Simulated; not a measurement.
# Ag2N2Mn6, r2SCAN: a self-consistent calculation at fixed positions

Program: an electronic-structure code (development build), plane waves with its own PAW datasets. The cell is strained, with displaced atoms. It was generated, and needn't be a real material.

## Input

Lengths are in Å, energies in eV and positions fractional. Keys for the starting density, mixing and convergence are left out.

```yaml
crystal:
  lattice:
    - [4.113761, 0.084322, -4.03587]
    - [0.01602, 3.939111, -0.068302]
    - [3.908859, -0.052282, 3.830968]
  atoms:
    - { symbol: Ag, position: [0.045559, 0.984323, 0.986277] }
    - { symbol: Ag, position: [0.503335, 0.955753, 0.508078] }
    - { symbol: "N", position: [0.026974, 0.527935, 0.501687] }
    - { symbol: "N", position: [0.518241, 0.518818, 0.992776] }
    - { symbol: Mn, position: [0.263577, 0.493782, 0.770766] }
    - { symbol: Mn, position: [0.780241, 0.510516, 0.264635] }
    - { symbol: Mn, position: [0.976416, 0.990607, 0.534011] }
    - { symbol: Mn, position: [0.478398, 0.001786, 0.008594] }
    - { symbol: Mn, position: [0.235006, 0.528705, 0.222422] }
    - { symbol: Mn, position: [0.771816, 0.494179, 0.716324] }
kpoints:
  mp_grid: { grid: [3, 5, 4], shift: [0.0, 0.0, 0.0] }
magnetization:
  spin_polarized: false
scf:
  occupations: { method: fermi_dirac }
  lower_state_search: "off"
hamiltonian:
  pseudopotentials: { kind: paw }
  xc: r2scan
basis:
  ecutwfc: 500
```

## Result

- Free energy: -39395.1216 eV per cell, -3939.5122 eV per atom (its zero depends on the PAW datasets)
- Energy extrapolated to zero smearing: -39394.8726 eV per cell
- Valence electrons: 138
- k-points at the start of the run: 31
- Spin: not polarised

Electrons near each atom are the smooth valence density's integral over a sphere (radii in Å: Ag 1.40, N 1.02, Mn 1.40). The spheres may overlap, only waves up to 11 Å⁻¹ are summed, and the values aren't ionic charges.

| Atom | Electrons |
|---|---|
| Ag 1 | 18.42 |
| Ag 2 | 18.26 |
| N 3 | 5.20 |
| N 4 | 5.03 |
| Mn 5 | 14.97 |
| Mn 6 | 14.70 |
| Mn 7 | 15.01 |
| Mn 8 | 14.88 |
| Mn 9 | 14.96 |
| Mn 10 | 14.97 |

Long-wave Fourier components of the smooth valence density, as the integral over the cell of the density times exp(-iG·r), in electrons:

| h k l | d, Å | Re | Im |
|---|---|---|---|
| 1 0 0 | 5.760 | 3.74 | -4.74 |
| 0 0 1 | 5.471 | 0.24 | 4.47 |
| 1 0 1 | 4.007 | -2.52 | -13.4 |
| 0 1 0 | 3.937 | -2.34 | 9.31 |
| 1 0 -1 | 3.928 | -2.64 | -14.7 |
| 1 1 0 | 3.297 | -2.30 | -4.27 |
| 0 1 -1 | 3.226 | -2.35 | -6.25 |
| 1 -1 0 | 3.206 | -5.15 | -1.93 |
| 0 1 1 | 3.167 | 3.58 | 0.26 |
| 2 0 0 | 2.880 | 8.97 | 3.16 |
| 1 1 -1 | 2.830 | 10.8 | -2.56 |
| 1 1 1 | 2.818 | 10.5 | 6.09 |
| 1 -1 1 | 2.799 | 8.72 | 2.25 |
| 0 0 2 | 2.736 | 10.8 | -7.10 |

This state isn't known to be the ground state. Spin polarisation was switched off, and a magnetic state may lie much lower.
